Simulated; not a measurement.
# S6PdTa2, r2SCAN: a self-consistent calculation at fixed positions

Program: an electronic-structure code (development build), plane waves with its own PAW datasets. The cell is strained, with displaced atoms. It was generated, and needn't be a real material.

## Input

Lengths are in Å, energies in eV and positions fractional. Keys for the starting density, mixing and convergence are left out.

```yaml
crystal:
  lattice:
    - [-0.080907, 3.37617, -0.013487]
    - [6.160788, -1.833815, 0.003569]
    - [-1.668762, 1.764011, -8.724508]
  atoms:
    - { symbol: S, position: [0.985868, 0.783461, 0.756315] }
    - { symbol: S, position: [0.968316, 0.231889, 0.24714] }
    - { symbol: Pd, position: [0.999877, 0.976278, 0.004155] }
    - { symbol: S, position: [0.792188, 0.689591, 0.120914] }
    - { symbol: S, position: [0.253175, 0.322639, 0.882544] }
    - { symbol: Ta, position: [0.344845, 0.911948, 0.296604] }
    - { symbol: Ta, position: [0.702239, 0.105707, 0.70096] }
    - { symbol: S, position: [0.373163, 0.2288, 0.534151] }
    - { symbol: S, position: [0.683697, 0.787731, 0.458326] }
kpoints:
  mp_grid: { grid: [6, 3, 2], shift: [0.0, 0.5, 0.5] }
magnetization:
  spin_polarized: false
scf:
  occupations: { method: fermi_dirac }
  lower_state_search: "off"
hamiltonian:
  pseudopotentials: { kind: paw }
  xc: r2scan
basis:
  ecutwfc: 500
```

## Result

- Free energy: -32316.8267 eV per cell, -3590.7585 eV per atom (its zero depends on the PAW datasets)
- Energy extrapolated to zero smearing: -32316.8133 eV per cell
- Valence electrons: 80
- k-points at the start of the run: 18
- Spin: not polarised

Electrons near each atom are the smooth valence density's integral over a sphere (radii in Å: S 1.32, Pd 1.40, Ta 1.40). The spheres may overlap, only waves up to 11 Å⁻¹ are summed, and the values aren't ionic charges.

| Atom | Electrons |
|---|---|
| S 1 | 5.32 |
| S 2 | 5.29 |
| Pd 3 | 17.54 |
| S 4 | 5.54 |
| S 5 | 5.34 |
| Ta 6 | 11.18 |
| Ta 7 | 11.06 |
| S 8 | 5.50 |
| S 9 | 5.52 |

Long-wave Fourier components of the smooth valence density, as its integral over the cell times exp(-iG·r), in electrons:

| h k l | d, Å | Re | Im |
|---|---|---|---|
| 0 0 1 | 8.718 | 7.71 | -0.84 |
| 0 1 0 | 6.012 | 32.5 | 1.40 |
| 0 1 -1 | 5.435 | -3.78 | 3.91 |
| 0 1 1 | 4.574 | 15.1 | 1.84 |
| 0 0 2 | 4.359 | -0.71 | -0.48 |
| 0 1 -2 | 3.882 | 4.41 | 2.83 |
| 1 -1 1 | 3.265 | 13.5 | -0.66 |
| 0 1 2 | 3.258 | 0.29 | 1.56 |
| 1 -1 0 | 3.196 | 9.68 | -1.58 |
| 1 0 0 | 3.180 | 9.28 | 2.19 |
| 1 0 1 | 3.134 | 11.1 | -0.12 |
| 0 2 -1 | 3.017 | 3.85 | 4.65 |
| 0 2 0 | 3.006 | 2.33 | 4.20 |
| 1 -1 2 | 2.935 | 22.6 | -3.12 |

This state isn't known to be the ground state.
